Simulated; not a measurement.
# S2O8Mn2, PBE +U: a self-consistent calculation at fixed positions

Program: an electronic-structure code (development build), plane waves with its own PAW datasets. The cell matches entry 1538523 of the Crystallography Open Database, at 1.004 times its volume per atom.

## Input

Lengths are in Å, energies in eV and positions fractional. Keys for the starting density, mixing and convergence are left out.

```yaml
crystal:
  lattice:
    - [2.63704784, 4.02841977, 0.0]
    - [2.63704784, -4.02841977, 0.0]
    - [0.0, 0.0, -6.8572256]
  atoms:
    - { symbol: S, position: [0.35, 0.65, 0.75] }
    - { symbol: S, position: [0.65, 0.35, 0.25] }
    - { symbol: O, position: [0.25, 0.75, 0.942] }
    - { symbol: O, position: [0.75, 0.25, 0.442] }
    - { symbol: O, position: [0.75, 0.25, 0.058] }
    - { symbol: O, position: [0.25, 0.75, 0.558] }
    - { symbol: Mn, position: [0.0, 0.0, 0.0], spin: 4.5 }
    - { symbol: Mn, position: [0.0, 0.0, 0.5], spin: -4.5 }
    - { symbol: O, position: [0.719, 0.781, 0.75] }
    - { symbol: O, position: [0.281, 0.219, 0.25] }
    - { symbol: O, position: [0.781, 0.719, 0.25] }
    - { symbol: O, position: [0.219, 0.281, 0.75] }
kpoints:
  mp_grid: { grid: [4, 4, 3], shift: [0.5, 0.5, 0.0] }
magnetization:
  spin_polarized: true
scf:
  occupations: { method: fermi_dirac }
hamiltonian:
  pseudopotentials: { kind: paw }
  xc: pbe
  hubbard:
    projectors: all-electron-ortho-atomic
    sites: [{ species: Mn, l: d, u_eff: 4.63 }]
basis:
  ecutwfc: 420
```

## Result

- Free energy: -14135.4796 eV per cell, -1177.9566 eV per atom (its zero depends on the PAW datasets)
- Energy extrapolated to zero smearing: -14135.4796 eV per cell
- Valence electrons: 90
- k-points at the start of the run: 16
- Spin: collinear
- Total spin moment of the cell: about 0.0 μB

Electrons near each atom are the smooth valence density's integral over a sphere (radii in Å: S 1.32, O 0.95, Mn 1.40). The spheres may overlap, only waves up to 11 Å⁻¹ are summed, and the values aren't ionic charges. The spin moments are the program's own, from other spheres that don't overlap.

| Atom | Electrons | Spin moment, μB |
|---|---|---|
| S 1 | 8.26 | 0.00 |
| S 2 | 8.26 | 0.00 |
| O 3 | 5.84 | 0.00 |
| O 4 | 5.84 | 0.00 |
| O 5 | 5.84 | 0.00 |
| O 6 | 5.84 | 0.00 |
| Mn 7 | 14.20 | 4.13 |
| Mn 8 | 14.20 | -4.13 |
| O 9 | 5.79 | 0.00 |
| O 10 | 5.79 | 0.00 |
| O 11 | 5.79 | 0.00 |
| O 12 | 5.79 | 0.00 |

Long-wave Fourier components of the smooth valence density, as its integral over the cell times exp(-iG·r), in electrons:

| h k l | d, Å | Re | Im |
|---|---|---|---|
| 0 1 0 | 4.413 | 20.0 | 0.00 |
| 1 0 0 | 4.413 | 20.0 | 0.00 |
| 1 -1 0 | 4.028 | 19.9 | 0.00 |
| 0 1 1 | 3.711 | -11.9 | 0.00 |
| 0 1 -1 | 3.711 | 11.9 | 0.00 |
| 1 0 1 | 3.711 | 11.9 | 0.00 |
| 1 0 -1 | 3.711 | -11.9 | 0.00 |
| 1 -1 1 | 3.473 | -12.5 | 0.00 |
| 1 -1 -1 | 3.473 | 12.5 | 0.00 |
| 0 0 2 | 3.429 | 11.7 | 0.00 |
| 0 1 2 | 2.707 | 21.6 | 0.00 |
| 0 1 -2 | 2.707 | 21.6 | 0.00 |
| 1 0 2 | 2.707 | 21.6 | 0.00 |
| 1 0 -2 | 2.707 | 21.6 | 0.00 |

This state isn't known to be the ground state.
